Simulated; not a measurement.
# Ga2GeMn3Dy3, PBE +U: a self-consistent calculation at fixed positions

Program: an electronic-structure code (development build), plane waves with its own PAW datasets. The cell is a known structure type with other elements put in, then strained and with its atoms displaced. It was generated, and needn't be a real material.

## Input

Lengths are in Å, energies in eV and positions fractional. Keys for the starting density, mixing and convergence are left out.

```yaml
crystal:
  lattice:
    - [6.915989, 0.282086, 0.03755]
    - [-3.213701, 6.042811, -0.066826]
    - [0.022925, -0.033873, 4.442785]
  atoms:
    - { symbol: Ga, position: [0.393445, 0.679008, 0.021617] }
    - { symbol: Ga, position: [0.659259, 0.327552, 0.014186] }
    - { symbol: Ge, position: [0.001077, 0.994916, 0.51211] }
    - { symbol: Mn, position: [0.254029, 0.989874, 0.010663] }
    - { symbol: Mn, position: [0.797381, 0.739032, 0.002963] }
    - { symbol: Mn, position: [0.993733, 0.245554, 0.946969] }
    - { symbol: Dy, position: [0.548434, 0.994604, 0.452264] }
    - { symbol: Dy, position: [0.475918, 0.468628, 0.46502] }
    - { symbol: Dy, position: [0.991836, 0.526352, 0.496177] }
kpoints:
  mp_grid: { grid: [3, 3, 4], shift: [0.5, 0.0, 0.5] }
magnetization:
  spin_polarized: true
scf:
  occupations: { method: fermi_dirac }
hamiltonian:
  pseudopotentials: { kind: paw }
  xc: pbe
  hubbard:
    projectors: atomic
    sites:
      - { species: Dy, l: f, u_eff: 7.23 }
      - { species: Mn, l: d, u_eff: 4.83 }
basis:
  ecutwfc: 420
```

## Result

- Free energy: -55367.4318 eV per cell, -6151.9369 eV per atom (its zero depends on the PAW datasets)
- Energy extrapolated to zero smearing: -55367.3623 eV per cell
- Valence electrons: 145
- k-points at the start of the run: 18
- Spin: collinear
- Total spin moment of the cell: about 0.9 μB

Electrons near each atom are the smooth valence density's integral over a sphere (radii in Å: Ga 1.40, Ge 1.40, Mn 1.40, Dy 1.40). The spheres may overlap, only waves up to 11 Å⁻¹ are summed, and the values aren't ionic charges. The spin moments are the program's own, from other spheres that don't overlap.

| Atom | Electrons | Spin moment, μB |
|---|---|---|
| Ga 1 | 12.29 | 0.00 |
| Ga 2 | 12.34 | 0.01 |
| Ge 3 | 12.96 | 0.02 |
| Mn 4 | 13.97 | 4.37 |
| Mn 5 | 14.06 | -4.24 |
| Mn 6 | 14.01 | -4.33 |
| Dy 7 | 17.82 | -5.06 |
| Dy 8 | 17.83 | 5.10 |
| Dy 9 | 17.77 | 5.14 |

Long-wave Fourier components of the smooth valence density, as its integral over the cell times exp(-iG·r), in electrons:

| h k l | d, Å | Re | Im |
|---|---|---|---|
| 1 0 0 | 6.239 | -2.45 | 6.00 |
| 0 1 0 | 6.168 | -2.03 | 1.52 |
| 1 -1 0 | 5.825 | -0.61 | -2.78 |
| 0 0 1 | 4.442 | 0.58 | -7.03 |
| 1 1 0 | 3.664 | 5.65 | -13.4 |
| 0 1 -1 | 3.632 | 1.08 | 0.68 |
| 1 0 1 | 3.623 | 2.28 | 12.4 |
| 1 0 -1 | 3.615 | 2.25 | -13.2 |
| 0 1 1 | 3.578 | 9.06 | 1.41 |
| 1 -1 1 | 3.562 | 1.53 | -1.47 |
| 1 -1 -1 | 3.503 | 7.05 | -6.54 |
| 2 -1 0 | 3.450 | 7.44 | 1.71 |
| 1 -2 0 | 3.414 | -0.92 | -10.6 |
| 2 0 0 | 3.119 | 34.9 | 5.55 |

This state isn't known to be the ground state. An open f shell has many self-consistent states, and a run often ends in a higher one.
